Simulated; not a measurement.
# Ru2TmGe2, r2SCAN: a self-consistent calculation at fixed positions

Program: an electronic-structure code (development build), plane waves with its own PAW datasets. The cell is a known structure type with other elements put in, at an estimated volume. It was generated, and needn't be a real material.

## Input

Lengths are in Å, energies in eV and positions fractional. Keys for the starting density, mixing and convergence are left out.

```yaml
crystal:
  lattice:
    - [0.0, 4.18218432, 0.0]
    - [4.18218432, 0.0, 0.0]
    - [2.09109166, 2.09109166, -4.89407684]
  atoms:
    - { symbol: Ru, position: [0.75, 0.25, 0.5] }
    - { symbol: Ru, position: [0.25, 0.75, 0.5] }
    - { symbol: Tm, position: [0.0, 0.0, 0.0] }
    - { symbol: Ge, position: [0.369, 0.369, 0.262] }
    - { symbol: Ge, position: [0.631, 0.631, 0.738] }
kpoints:
  mp_grid: { grid: [5, 5, 4], shift: [0.5, 0.5, 0.0] }
magnetization:
  spin_polarized: false
scf:
  occupations: { method: fermi_dirac }
  lower_state_search: standard
hamiltonian:
  pseudopotentials: { kind: paw }
  xc: r2scan
basis:
  ecutwfc: 500
```

## Result

- Free energy: -33312.3323 eV per cell, -6662.4665 eV per atom (its zero depends on the PAW datasets)
- Energy extrapolated to zero smearing: -33312.1467 eV per cell
- Valence electrons: 83
- k-points at the start of the run: 51 (the crystal's symmetry wasn't imposed)
- Spin: not polarised

Electrons near each atom are the smooth valence density's integral over a sphere (radii in Å: Ru 1.40, Tm 1.40, Ge 1.40). The spheres may overlap, only waves up to 11 Å⁻¹ are summed, and the values aren't ionic charges.

| Atom | Electrons |
|---|---|
| Ru 1 | 15.51 |
| Ru 2 | 15.51 |
| Tm 3 | 20.84 |
| Ge 4 | 13.66 |
| Ge 5 | 13.66 |

Long-wave Fourier components of the smooth valence density, as its integral over the cell times exp(-iG·r), in electrons:

| h k l | d, Å | Re | Im |
|---|---|---|---|
| 0 0 1 | 4.894 | -8.73 | 0.00 |
| 0 1 0 | 3.846 | 2.91 | 0.00 |
| 1 0 0 | 3.846 | 2.91 | 0.00 |
| 0 1 1 | 3.846 | 2.91 | 0.00 |
| 1 0 1 | 3.846 | 2.91 | 0.00 |
| 1 -1 0 | 2.957 | 15.7 | 0.00 |
| 1 1 1 | 2.957 | 15.7 | 0.00 |
| 0 1 -1 | 2.572 | 28.1 | 0.00 |
| 1 0 -1 | 2.572 | 28.1 | 0.00 |
| 0 1 2 | 2.572 | 28.1 | 0.00 |
| 1 0 2 | 2.572 | 28.1 | 0.00 |
| 1 1 0 | 2.531 | 29.0 | 0.00 |
| 1 -1 1 | 2.531 | 29.0 | 0.00 |
| 1 -1 -1 | 2.531 | 29.0 | 0.00 |

This state isn't known to be the ground state.
